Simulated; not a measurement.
# Mo4Fe8, PBE: a self-consistent calculation at fixed positions

Program: an electronic-structure code (development build), plane waves with its own PAW datasets. The cell is strained, with displaced atoms. It was generated, and needn't be a real material.

## Input

Lengths are in Å, energies in eV and positions fractional. Keys for the starting density, mixing and convergence are left out.

```yaml
crystal:
  lattice:
    - [4.701949, 0.05571, -0.039052]
    - [-2.302728, 4.026012, 0.001737]
    - [-0.064899, -0.034135, 7.838016]
  atoms:
    - { symbol: Mo, position: [0.320105, 0.684106, 0.570261] }
    - { symbol: Mo, position: [0.63821, 0.333904, 0.078801] }
    - { symbol: Mo, position: [0.318695, 0.656987, 0.940433] }
    - { symbol: Mo, position: [0.677361, 0.317813, 0.436223] }
    - { symbol: Fe, position: [0.990355, 0.006648, 0.510472] }
    - { symbol: Fe, position: [0.989821, 0.009031, 0.010334] }
    - { symbol: Fe, position: [0.147264, 0.352777, 0.248138] }
    - { symbol: Fe, position: [0.794135, 0.142621, 0.758307] }
    - { symbol: Fe, position: [0.640345, 0.832576, 0.252808] }
    - { symbol: Fe, position: [0.782951, 0.631681, 0.750746] }
    - { symbol: Fe, position: [0.170796, 0.806263, 0.229508] }
    - { symbol: Fe, position: [0.314186, 0.155429, 0.750707] }
kpoints:
  mp_grid: { grid: [5, 5, 3], shift: [0.0, 0.0, 0.0] }
magnetization:
  spin_polarized: false
scf:
  occupations: { method: fermi_dirac, width: 0.0105 }
  lower_state_search: "off"
hamiltonian:
  pseudopotentials: { kind: paw }
  xc: pbe
basis:
  ecutwfc: 420
```

## Result

- Free energy: -55666.6666 eV per cell, -4638.8889 eV per atom (its zero depends on the PAW datasets)
- Energy extrapolated to zero smearing: -55666.6621 eV per cell
- Valence electrons: 184
- k-points at the start of the run: 38
- Spin: not polarised

Electrons near each atom are the smooth valence density's integral over a sphere (radii in Å: Mo 1.40, Fe 1.40). The spheres may overlap, only waves up to 11 Å⁻¹ are summed, and the values aren't ionic charges.

| Atom | Electrons |
|---|---|
| Mo 1 | 12.67 |
| Mo 2 | 12.73 |
| Mo 3 | 12.70 |
| Mo 4 | 12.68 |
| Fe 5 | 16.21 |
| Fe 6 | 16.30 |
| Fe 7 | 16.58 |
| Fe 8 | 16.38 |
| Fe 9 | 16.44 |
| Fe 10 | 16.32 |
| Fe 11 | 16.64 |
| Fe 12 | 16.39 |

Long-wave Fourier components of the smooth valence density, as its integral over the cell times exp(-iG·r), in electrons:

| h k l | d, Å | Re | Im |
|---|---|---|---|
| 0 0 1 | 7.837 | 2.60 | -0.80 |
| 1 0 0 | 4.109 | 14.1 | 1.67 |
| 0 1 0 | 4.053 | 17.7 | 0.22 |
| 1 -1 0 | 4.025 | 11.6 | 5.86 |
| 0 0 2 | 3.918 | -26.4 | -7.03 |
| 1 0 -1 | 3.667 | 10.7 | 0.39 |
| 0 1 -1 | 3.612 | -11.4 | -2.92 |
| 1 0 1 | 3.611 | -11.4 | -5.83 |
| 1 -1 -1 | 3.595 | -10.3 | -7.26 |
| 0 1 1 | 3.588 | 9.01 | 4.40 |
| 1 -1 1 | 3.566 | 14.6 | 5.84 |
| 1 0 -2 | 2.862 | 11.9 | 0.79 |
| 0 1 -2 | 2.829 | 1.63 | 0.72 |
| 1 -1 -2 | 2.822 | 9.90 | 0.89 |

This state isn't known to be the ground state.
